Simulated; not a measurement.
# CeMg2Cr2C, a composed functional: a self-consistent calculation at fixed positions

Program: an electronic-structure code (development build), plane waves with its own PAW datasets. The cell is a known structure type with other elements put in, at an estimated volume. It was generated, and needn't be a real material.

## Input

Lengths are in Å, energies in eV and positions fractional. Keys for the starting density, mixing and convergence are left out.

```yaml
crystal:
  lattice:
    - [4.004848, 0.0, 0.0]
    - [0.0, 4.004848, 0.0]
    - [0.0, 0.0, 5.274946]
  atoms:
    - { symbol: Ce, position: [0.0, 0.0, 0.0] }
    - { symbol: Mg, position: [0.5, 0.5, 0.224] }
    - { symbol: Mg, position: [0.5, 0.5, 0.776] }
    - { symbol: Cr, position: [0.0, 0.5, 0.5] }
    - { symbol: Cr, position: [0.5, 0.0, 0.5] }
    - { symbol: C, position: [0.0, 0.0, 0.5] }
kpoints:
  mp_grid: { grid: [3, 3, 2], shift: [0, 0, 0] }
magnetization:
  spin_polarized: false
scf:
  occupations: { method: fermi_dirac }
hamiltonian:
  pseudopotentials: { kind: paw }
  xc: { preset: r2scan0, exx: 0.324 }
basis:
  ecutwfc: 500
```

## Result

The hybrid ran on the mesh above. Its free energy and density were then corrected to a 5×5×4 mesh, by adding the change that an r2SCAN run showed between the two meshes.

- Free energy: -17445.7836 eV per cell, -2907.6306 eV per atom (its zero depends on the PAW datasets)
- Valence electrons: 64
- k-points at the start of the run: 6
- Spin: not polarised

Electrons near each atom are the smooth valence density's integral over a sphere (radii in Å: Ce 1.40, Mg 1.40, Cr 1.40, C 1.06). The spheres may overlap, only waves up to 11 Å⁻¹ are summed, and the values aren't ionic charges.

| Atom | Electrons |
|---|---|
| Ce 1 | 9.29 |
| Mg 2 | 9.67 |
| Mg 3 | 9.67 |
| Cr 4 | 13.92 |
| Cr 5 | 13.92 |
| C 6 | 3.94 |

Long-wave Fourier components of the smooth valence density, as its integral over the cell times exp(-iG·r), in electrons:

| h k l | d, Å | Re | Im |
|---|---|---|---|
| 0 0 1 | 5.275 | -16.4 | 0.00 |
| 0 1 0 | 4.005 | -6.50 | 0.00 |
| 1 0 0 | 4.005 | -6.50 | 0.00 |
| 0 1 1 | 3.190 | 0.05 | 0.00 |
| 0 1 -1 | 3.190 | 0.05 | 0.00 |
| 1 0 1 | 3.190 | 0.05 | 0.00 |
| 1 0 -1 | 3.190 | 0.05 | 0.00 |
| 1 1 0 | 2.832 | 1.98 | 0.00 |
| 1 -1 0 | 2.832 | 1.98 | 0.00 |
| 0 0 2 | 2.638 | 9.70 | 0.00 |
| 1 1 1 | 2.495 | 19.2 | 0.00 |
| 1 1 -1 | 2.495 | 19.2 | 0.00 |
| 1 -1 1 | 2.495 | 19.2 | 0.00 |
| 1 -1 -1 | 2.495 | 19.2 | 0.00 |

This state isn't known to be the ground state.
